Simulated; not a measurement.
# RuTi, PBE with spin-orbit coupling: a self-consistent calculation at fixed positions

Program: an electronic-structure code (development build), plane waves with its own PAW datasets. The cell is a known structure type with other elements put in, then strained and with its atoms displaced. It was generated, and needn't be a real material.

## Input

Lengths are in Å, energies in eV and positions fractional. Keys for the starting density, mixing and convergence are left out.

```yaml
crystal:
  lattice:
    - [2.949714, -0.075564, -0.142373]
    - [-0.075564, 2.969879, -0.008464]
    - [-0.158042, -0.009396, 3.424955]
  atoms:
    - { symbol: Ru, position: [0.038588, 0.967383, 0.020999], spin: 2, spin_axis: [-0.0461, -0.00274, 0.99893] }
    - { symbol: Ti, position: [0.473806, 0.447033, 0.475463], spin: 1, spin_axis: [-0.0461, -0.00274, 0.99893] }
kpoints:
  mp_grid: { grid: [6, 6, 5], shift: [0.0, 0.5, 0.5] }
magnetization:
  noncollinear: true
  spin_orbit: true
scf:
  occupations: { method: fermi_dirac }
hamiltonian:
  pseudopotentials: { kind: paw_fr }
  xc: pbe
basis:
  ecutwfc: 420
```

## Result

- Free energy: -8380.9807 eV per cell, -4190.4904 eV per atom (its zero depends on the PAW datasets)
- Energy extrapolated to zero smearing: -8380.9584 eV per cell
- Valence electrons: 28
- k-points at the start of the run: 180
- Spin: spinor wavefunctions, with every site's spin moment under 0.01 μB

Electrons near each atom are the smooth valence density's integral over a sphere (radii in Å: Ru 1.40, Ti 1.40). The spheres may overlap, only waves up to 11 Å⁻¹ are summed, and the values aren't ionic charges.

| Atom | Electrons |
|---|---|
| Ru 1 | 15.34 |
| Ti 2 | 11.26 |

Long-wave Fourier components of the smooth valence density, as its integral over the cell times exp(-iG·r), in electrons:

| h k l | d, Å | Re | Im |
|---|---|---|---|
| 0 0 1 | 3.413 | 2.76 | -2.70 |
| 0 1 0 | 2.967 | 2.55 | -0.43 |
| 1 0 0 | 2.937 | 2.12 | -3.51 |
| 1 0 -1 | 2.338 | 13.0 | -0.73 |
| 0 1 -1 | 2.249 | 11.9 | 3.26 |
| 0 1 1 | 2.229 | 11.6 | 3.03 |
| 1 -1 0 | 2.143 | 11.0 | -3.66 |
| 1 0 1 | 2.129 | 10.8 | -0.71 |
| 1 1 0 | 2.036 | 10.2 | 2.10 |
| 1 -1 -1 | 1.868 | 0.67 | -0.18 |
| 1 1 -1 | 1.806 | 0.80 | -0.96 |
| 1 -1 1 | 1.766 | -0.23 | -2.42 |
| 0 0 2 | 1.707 | 7.65 | 0.06 |
| 1 1 1 | 1.696 | 1.10 | -2.94 |

This state isn't known to be the ground state.
